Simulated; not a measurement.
# BaGe6, a composed functional: a self-consistent calculation at fixed positions

Program: an electronic-structure code (development build), plane waves with its own PAW datasets. The cell is a known structure type with other elements put in, then strained and with its atoms displaced. It was generated, and needn't be a real material.

## Input

Lengths are in Å, energies in eV and positions fractional. Keys for the starting density, mixing and convergence are left out.

```yaml
crystal:
  lattice:
    - [5.185416, -0.073027, 0.042317]
    - [-0.073027, 5.276083, 0.009852]
    - [0.042317, 0.009852, 5.354419]
  atoms:
    - { symbol: Ba, position: [0.008007, 0.990108, 0.001798] }
    - { symbol: Ge, position: [0.226578, 0.474196, 0.510501] }
    - { symbol: Ge, position: [0.509101, 0.208256, 0.490029] }
    - { symbol: Ge, position: [0.789832, 0.495897, 0.542698] }
    - { symbol: Ge, position: [0.515766, 0.815077, 0.477565] }
    - { symbol: Ge, position: [0.51302, 0.486968, 0.190835] }
    - { symbol: Ge, position: [0.507258, 0.5192, 0.814173] }
kpoints:
  mp_grid: { grid: [4, 4, 4], shift: [0.0, 0.5, 0.5] }
magnetization:
  spin_polarized: false
scf:
  occupations: { method: cold, width: 0.1686 }
  lower_state_search: "off"
hamiltonian:
  pseudopotentials: { kind: paw }
  xc:
    exchange: { pbe: { weight: 1.0, kappa: 0.828, mu: 0.2735 } }
    correlation: pbesol
basis:
  ecutwfc: 420
```

## Result

- Free energy: -31956.5685 eV per cell, -4565.2241 eV per atom (its zero depends on the PAW datasets)
- Energy extrapolated to zero smearing: -31956.5673 eV per cell
- Valence electrons: 94
- k-points at the start of the run: 32
- Spin: not polarised

Electrons near each atom are the smooth valence density's integral over a sphere (radii in Å: Ba 1.40, Ge 1.40). The spheres may overlap, only waves up to 11 Å⁻¹ are summed, and the values aren't ionic charges.

| Atom | Electrons |
|---|---|
| Ba 1 | 7.32 |
| Ge 2 | 14.06 |
| Ge 3 | 14.45 |
| Ge 4 | 14.17 |
| Ge 5 | 13.89 |
| Ge 6 | 14.09 |
| Ge 7 | 14.25 |

Long-wave Fourier components of the smooth valence density, as its integral over the cell times exp(-iG·r), in electrons:

| h k l | d, Å | Re | Im |
|---|---|---|---|
| 0 0 1 | 5.354 | -32.3 | 1.35 |
| 0 1 0 | 5.274 | -33.8 | -1.98 |
| 1 0 0 | 5.183 | -37.1 | 2.88 |
| 0 1 1 | 3.765 | 9.53 | -1.14 |
| 1 0 1 | 3.754 | 12.3 | 2.24 |
| 1 -1 0 | 3.750 | 16.7 | -1.04 |
| 0 1 -1 | 3.750 | 11.7 | 7.37 |
| 1 0 -1 | 3.694 | 15.2 | -3.87 |
| 1 1 0 | 3.646 | 12.8 | -0.84 |
| 1 -1 1 | 3.084 | 19.8 | -1.47 |
| 1 -1 -1 | 3.059 | 18.9 | -1.18 |
| 1 1 1 | 3.034 | 25.3 | -2.05 |
| 1 1 -1 | 2.994 | 19.5 | -1.54 |
| 0 0 2 | 2.677 | 24.3 | -1.85 |

This state isn't known to be the ground state.
